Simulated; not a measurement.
# Li2N2Br2, a composed functional: a self-consistent calculation at fixed positions

Program: an electronic-structure code (development build), plane waves with its own PAW datasets. The cell is a known structure type with other elements put in, at an estimated volume. It was generated, and needn't be a real material.

## Input

Lengths are in Å, energies in eV and positions fractional. Keys for the starting density, mixing and convergence are left out.

```yaml
crystal:
  lattice:
    - [3.70236, 0.0, 0.0]
    - [0.0, 3.70236, 0.0]
    - [0.0, 0.0, 6.969311]
  atoms:
    - { symbol: Li, position: [0.0, 0.5, 0.16] }
    - { symbol: Li, position: [0.5, 0.0, 0.84] }
    - { symbol: "N", position: [0.0, 0.0, 0.0] }
    - { symbol: "N", position: [0.5, 0.5, 0.0] }
    - { symbol: Br, position: [0.0, 0.5, 0.64] }
    - { symbol: Br, position: [0.5, 0.0, 0.36] }
kpoints:
  mp_grid: { grid: [5, 5, 3], shift: [0.0, 0.0, 0.5] }
magnetization:
  spin_polarized: false
scf:
  occupations: { method: fermi_dirac }
  lower_state_search: "off"
hamiltonian:
  pseudopotentials: { kind: paw }
  xc: { exchange: r2scan, correlation: pbe }
basis:
  ecutwfc: 500
```

## Result

- Free energy: -6758.8732 eV per cell, -1126.4789 eV per atom (its zero depends on the PAW datasets)
- Energy extrapolated to zero smearing: -6758.7726 eV per cell
- Valence electrons: 30
- k-points at the start of the run: 12
- Spin: not polarised

Electrons near each atom are the smooth valence density's integral over a sphere (radii in Å: Li 1.40, N 1.02, Br 1.40). The spheres may overlap, only waves up to 11 Å⁻¹ are summed, and the values aren't ionic charges.

| Atom | Electrons |
|---|---|
| Li 1 | 2.92 |
| Li 2 | 2.92 |
| N 3 | 4.26 |
| N 4 | 4.26 |
| Br 5 | 5.92 |
| Br 6 | 5.92 |

Long-wave Fourier components of the smooth valence density, as its integral over the cell times exp(-iG·r), in electrons:

| h k l | d, Å | Re | Im |
|---|---|---|---|
| 0 0 1 | 6.969 | 4.53 | 0.00 |
| 0 0 2 | 3.485 | 4.30 | 0.00 |
| 0 1 1 | 3.270 | 0.00 | -1.86 |
| 0 1 -1 | 3.270 | 0.00 | 1.86 |
| 1 0 1 | 3.270 | 0.00 | 1.86 |
| 1 0 -1 | 3.270 | 0.00 | -1.86 |
| 1 1 0 | 2.618 | -1.82 | 0.00 |
| 1 -1 0 | 2.618 | -1.82 | 0.00 |
| 0 1 2 | 2.538 | 0.00 | 6.90 |
| 0 1 -2 | 2.538 | 0.00 | -6.90 |
| 1 0 2 | 2.538 | 0.00 | -6.90 |
| 1 0 -2 | 2.538 | 0.00 | 6.90 |
| 1 1 1 | 2.451 | 5.61 | 0.00 |
| 1 1 -1 | 2.451 | 5.61 | 0.00 |

This state isn't known to be the ground state.
